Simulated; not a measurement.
# La2Pd2K2O6, PBEsol: a self-consistent calculation at fixed positions

Program: an electronic-structure code (development build), plane waves with its own PAW datasets. The cell is a slab in vacuum. It was generated, and needn't be a real material.

## Input

Lengths are in Å, energies in eV and positions fractional. Keys for the starting density, mixing and convergence are left out.

```yaml
crystal:
  lattice:
    - [7.462216, 0.0, 0.0]
    - [2.065237, -6.692466, 0.0]
    - [0.0, 0.0, 20.31566432]
  atoms:
    - { symbol: La, position: [0.891543, 0.23445, 0.47191327] }
    - { symbol: La, position: [0.06588, 0.716459, 0.41839636] }
    - { symbol: Pd, position: [0.216483, 0.905998, 0.54350225] }
    - { symbol: Pd, position: [0.794995, 0.888357, 0.53905932] }
    - { symbol: K, position: [0.571623, 0.692711, 0.41880648] }
    - { symbol: K, position: [0.412999, 0.262163, 0.46886171] }
    - { symbol: O, position: [0.900919, 0.56595, 0.50934165] }
    - { symbol: O, position: [0.114659, 0.214076, 0.57210721] }
    - { symbol: O, position: [0.794828, 0.966036, 0.44484624] }
    - { symbol: O, position: [0.199418, 0.968165, 0.45022179] }
    - { symbol: O, position: [0.7005, 0.171709, 0.58160364] }
    - { symbol: O, position: [0.269074, 0.619157, 0.5216458] }
kpoints:
  mp_grid: { grid: [3, 3, 1], shift: [0.5, 0.0, 0.0] }
magnetization:
  spin_polarized: false
scf:
  occupations: { method: cold, width: 0.0367 }
  lower_state_search: "off"
hamiltonian:
  pseudopotentials: { kind: paw }
  xc: pbesol
efield:
  axis: 3
  dipole_correction: true
  amplitude: -0.251
basis:
  ecutwfc: 420
```

## Result

- Free energy: -32527.7769 eV per cell, -2710.6481 eV per atom (its zero depends on the PAW datasets)
- Energy extrapolated to zero smearing: -32527.7756 eV per cell
- Valence electrons: 112
- k-points at the start of the run: 5
- Spin: not polarised

Electrons near each atom are the smooth valence density's integral over a sphere (radii in Å: La 1.40, Pd 1.40, K 1.40, O 0.95). The spheres may overlap, only waves up to 11 Å⁻¹ are summed, and the values aren't ionic charges.

| Atom | Electrons |
|---|---|
| La 1 | 8.26 |
| La 2 | 8.28 |
| Pd 3 | 17.37 |
| Pd 4 | 17.21 |
| K 5 | 7.83 |
| K 6 | 7.84 |
| O 7 | 5.45 |
| O 8 | 5.34 |
| O 9 | 5.66 |
| O 10 | 5.61 |
| O 11 | 5.35 |
| O 12 | 5.48 |

Long-wave Fourier components of the smooth valence density, as its integral over the cell times exp(-iG·r), in electrons:

| h k l | d, Å | Re | Im |
|---|---|---|---|
| 0 0 1 | 20.316 | -104 | -0.78 |
| 0 0 2 | 10.158 | 84.0 | -0.13 |
| 1 0 0 | 7.130 | 19.3 | 0.47 |
| 0 0 3 | 6.772 | -56.6 | 3.09 |
| 1 0 1 | 6.728 | -17.9 | 1.59 |
| 1 0 -1 | 6.728 | -18.7 | -1.98 |
| 0 1 0 | 6.692 | 27.4 | 16.5 |
| 0 1 1 | 6.356 | -21.1 | -9.29 |
| 0 1 -1 | 6.356 | -30.6 | -21.2 |
| 1 0 2 | 5.836 | 14.5 | -4.12 |
| 1 0 -2 | 5.836 | 16.4 | 3.10 |
| 1 1 0 | 5.809 | 11.3 | 7.13 |
| 0 1 2 | 5.589 | 14.8 | 1.49 |
| 0 1 -2 | 5.589 | 27.8 | 22.2 |

This state isn't known to be the ground state.
